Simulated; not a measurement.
# PtRb2Cl6, r2SCAN: a self-consistent calculation at fixed positions

Program: an electronic-structure code (development build), plane waves with its own PAW datasets. The cell matches entry 1010182 of the Crystallography Open Database, at 0.973 times its volume per atom.

## Input

Lengths are in Å, energies in eV and positions fractional. Keys for the starting density, mixing and convergence are left out.

```yaml
crystal:
  lattice:
    - [0.0, 4.896212, 4.896212]
    - [4.896212, 0.0, 4.896212]
    - [4.896212, 4.896212, 0.0]
  atoms:
    - { symbol: Pt, position: [0.0, 0.0, 0.0] }
    - { symbol: Rb, position: [0.25, 0.25, 0.25] }
    - { symbol: Rb, position: [0.75, 0.75, 0.75] }
    - { symbol: Cl, position: [0.765, 0.235, 0.235] }
    - { symbol: Cl, position: [0.235, 0.765, 0.235] }
    - { symbol: Cl, position: [0.235, 0.765, 0.765] }
    - { symbol: Cl, position: [0.765, 0.235, 0.765] }
    - { symbol: Cl, position: [0.235, 0.235, 0.765] }
    - { symbol: Cl, position: [0.765, 0.765, 0.235] }
kpoints:
  mp_grid: { grid: [3, 3, 3], shift: [0.0, 0.0, 0.0] }
magnetization:
  spin_polarized: false
scf:
  occupations: { method: fermi_dirac }
  lower_state_search: "off"
hamiltonian:
  pseudopotentials: { kind: paw }
  xc: r2scan
basis:
  ecutwfc: 500
```

## Result

- Free energy: -25607.2267 eV per cell, -2845.2474 eV per atom (its zero depends on the PAW datasets)
- Energy extrapolated to zero smearing: -25607.2267 eV per cell
- Valence electrons: 78
- k-points at the start of the run: 4
- Spin: not polarised

Electrons near each atom are the smooth valence density's integral over a sphere (radii in Å: Pt 1.40, Rb 1.40, Cl 1.28). The spheres may overlap, only waves up to 11 Å⁻¹ are summed, and the values aren't ionic charges.

| Atom | Electrons |
|---|---|
| Pt 1 | 17.28 |
| Rb 2 | 7.46 |
| Rb 3 | 7.46 |
| Cl 4 | 6.27 |
| Cl 5 | 6.27 |
| Cl 6 | 6.27 |
| Cl 7 | 6.27 |
| Cl 8 | 6.27 |
| Cl 9 | 6.27 |

Long-wave Fourier components of the smooth valence density, as its integral over the cell times exp(-iG·r), in electrons:

| h k l | d, Å | Re | Im |
|---|---|---|---|
| 0 0 1 | 5.654 | 18.5 | 0.00 |
| 0 1 0 | 5.654 | 18.5 | 0.00 |
| 1 0 0 | 5.654 | 18.5 | 0.00 |
| 1 1 1 | 5.654 | 18.5 | 0.00 |
| 0 1 1 | 4.896 | 12.6 | 0.00 |
| 1 0 1 | 4.896 | 12.6 | 0.00 |
| 1 1 0 | 4.896 | 12.6 | 0.00 |
| 0 1 -1 | 3.462 | 13.6 | 0.00 |
| 1 0 -1 | 3.462 | 13.6 | 0.00 |
| 1 1 2 | 3.462 | 13.6 | 0.00 |
| 1 2 1 | 3.462 | 13.6 | 0.00 |
| 1 -1 0 | 3.462 | 13.6 | 0.00 |
| 2 1 1 | 3.462 | 13.6 | 0.00 |
| 0 1 2 | 2.953 | 9.93 | 0.00 |

This state isn't known to be the ground state.
